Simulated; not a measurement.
# B2Ru3C, r2SCAN: a self-consistent calculation at fixed positions

Program: an electronic-structure code (development build), plane waves with its own PAW datasets. The cell is a known structure type with other elements put in, at an estimated volume. It was generated, and needn't be a real material.

## Input

Lengths are in Å, energies in eV and positions fractional. Keys for the starting density, mixing and convergence are left out.

```yaml
crystal:
  lattice:
    - [4.945827, 0.0, 0.0]
    - [-2.472914, 4.283215, 0.0]
    - [0.0, 0.0, 2.677501]
  atoms:
    - { symbol: B, position: [0.3333, 0.6667, 0.0] }
    - { symbol: B, position: [0.6666, 0.3333, 0.0] }
    - { symbol: Ru, position: [0.5, 0.0, 0.5] }
    - { symbol: Ru, position: [0.5, 0.5, 0.5] }
    - { symbol: Ru, position: [0.0, 0.5, 0.5] }
    - { symbol: C, position: [0.0, 0.0, 0.0] }
kpoints:
  mp_grid: { grid: [4, 4, 7], shift: [0.0, 0.0, 0.0] }
magnetization:
  spin_polarized: false
scf:
  occupations: { method: fermi_dirac, width: 0.0319 }
  lower_state_search: "off"
hamiltonian:
  pseudopotentials: { kind: paw }
  xc: r2scan
basis:
  ecutwfc: 500
```

## Result

- Free energy: -18225.2953 eV per cell, -3037.5492 eV per atom (its zero depends on the PAW datasets)
- Energy extrapolated to zero smearing: -18225.2900 eV per cell
- Valence electrons: 58
- k-points at the start of the run: 28
- Spin: not polarised

Electrons near each atom are the smooth valence density's integral over a sphere (radii in Å: B 1.15, Ru 1.40, C 1.06). The spheres may overlap, only waves up to 11 Å⁻¹ are summed, and the values aren't ionic charges.

| Atom | Electrons |
|---|---|
| B 1 | 4.43 |
| B 2 | 4.43 |
| Ru 3 | 16.51 |
| Ru 4 | 16.51 |
| Ru 5 | 16.51 |
| C 6 | 3.08 |

Long-wave Fourier components of the smooth valence density, as its integral over the cell times exp(-iG·r), in electrons:

| h k l | d, Å | Re | Im |
|---|---|---|---|
| 0 1 0 | 4.283 | -11.4 | 0.00 |
| 1 0 0 | 4.283 | -11.4 | 0.00 |
| 1 -1 0 | 4.283 | -11.4 | 0.00 |
| 0 0 1 | 2.678 | -21.6 | 0.00 |
| 1 1 0 | 2.473 | -4.16 | 0.00 |
| 1 -2 0 | 2.473 | -4.16 | 0.00 |
| 2 -1 0 | 2.473 | -4.16 | 0.00 |
| 0 1 1 | 2.270 | 7.58 | 0.00 |
| 0 1 -1 | 2.270 | 7.58 | 0.00 |
| 1 0 1 | 2.270 | 7.58 | 0.00 |
| 1 0 -1 | 2.270 | 7.58 | 0.00 |
| 1 -1 1 | 2.270 | 7.58 | 0.00 |
| 1 -1 -1 | 2.270 | 7.58 | 0.00 |
| 0 2 0 | 2.142 | 20.0 | 0.00 |

This state isn't known to be the ground state.
